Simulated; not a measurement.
# Sm2S4Rb2, PBE: a self-consistent calculation at fixed positions

Program: an electronic-structure code (development build), plane waves with its own PAW datasets. The cell is strained, with displaced atoms. It was generated, and needn't be a real material.

## Input

Lengths are in Å, energies in eV and positions fractional. Keys for the starting density, mixing and convergence are left out.

```yaml
crystal:
  lattice:
    - [6.201448, 3.537719, -0.094906]
    - [-2.039036, 3.489025, -0.046653]
    - [-0.058471, -2.458941, 7.881287]
  atoms:
    - { symbol: Sm, position: [0.25595, 0.885108, 0.476393] }
    - { symbol: Sm, position: [0.751674, 0.310942, 0.456842] }
    - { symbol: S, position: [0.095435, 0.41516, 0.72948] }
    - { symbol: S, position: [0.599031, 0.844714, 0.657489] }
    - { symbol: S, position: [0.370958, 0.146832, 0.283998] }
    - { symbol: S, position: [0.882076, 0.561062, 0.279918] }
    - { symbol: Rb, position: [0.008372, 0.977097, 0.948644] }
    - { symbol: Rb, position: [0.486635, 0.537683, 0.044878] }
kpoints:
  mp_grid: { grid: [3, 5, 3], shift: [0.5, 0.5, 0.0] }
magnetization:
  spin_polarized: false
scf:
  occupations: { method: fermi_dirac }
  lower_state_search: "off"
hamiltonian:
  pseudopotentials: { kind: paw }
  xc: pbe
basis:
  ecutwfc: 420
```

## Result

- Free energy: -26634.1367 eV per cell, -3329.2671 eV per atom (its zero depends on the PAW datasets)
- Energy extrapolated to zero smearing: -26633.3375 eV per cell
- Valence electrons: 74
- k-points at the start of the run: 23
- Spin: not polarised

Electrons near each atom are the smooth valence density's integral over a sphere (radii in Å: Sm 1.40, S 1.32, Rb 1.40). The spheres may overlap, only waves up to 11 Å⁻¹ are summed, and the values aren't ionic charges.

| Atom | Electrons |
|---|---|
| Sm 1 | 13.76 |
| Sm 2 | 13.85 |
| S 3 | 5.32 |
| S 4 | 5.31 |
| S 5 | 5.52 |
| S 6 | 5.51 |
| Rb 7 | 7.56 |
| Rb 8 | 7.51 |

Long-wave Fourier components of the smooth valence density, as its integral over the cell times exp(-iG·r), in electrons:

| h k l | d, Å | Re | Im |
|---|---|---|---|
| 0 0 1 | 7.839 | -18.9 | -6.21 |
| 1 0 0 | 7.029 | 0.03 | -1.20 |
| 1 0 -1 | 5.759 | 0.40 | -6.39 |
| 1 0 1 | 4.829 | 3.49 | 2.69 |
| 0 1 -1 | 3.934 | -0.83 | 0.61 |
| 0 0 2 | 3.919 | 16.0 | 7.54 |
| 0 1 0 | 3.891 | 1.69 | -1.22 |
| 1 0 -2 | 3.711 | -1.68 | -8.05 |
| 2 0 0 | 3.515 | -7.36 | 1.71 |
| 1 -1 0 | 3.490 | -8.66 | -10.2 |
| 1 1 -1 | 3.478 | 0.66 | 14.4 |
| 2 0 -1 | 3.440 | 14.8 | -6.07 |
| 1 -1 1 | 3.389 | 11.5 | 13.2 |
| 1 1 0 | 3.325 | 11.9 | -13.1 |

This state isn't known to be the ground state.
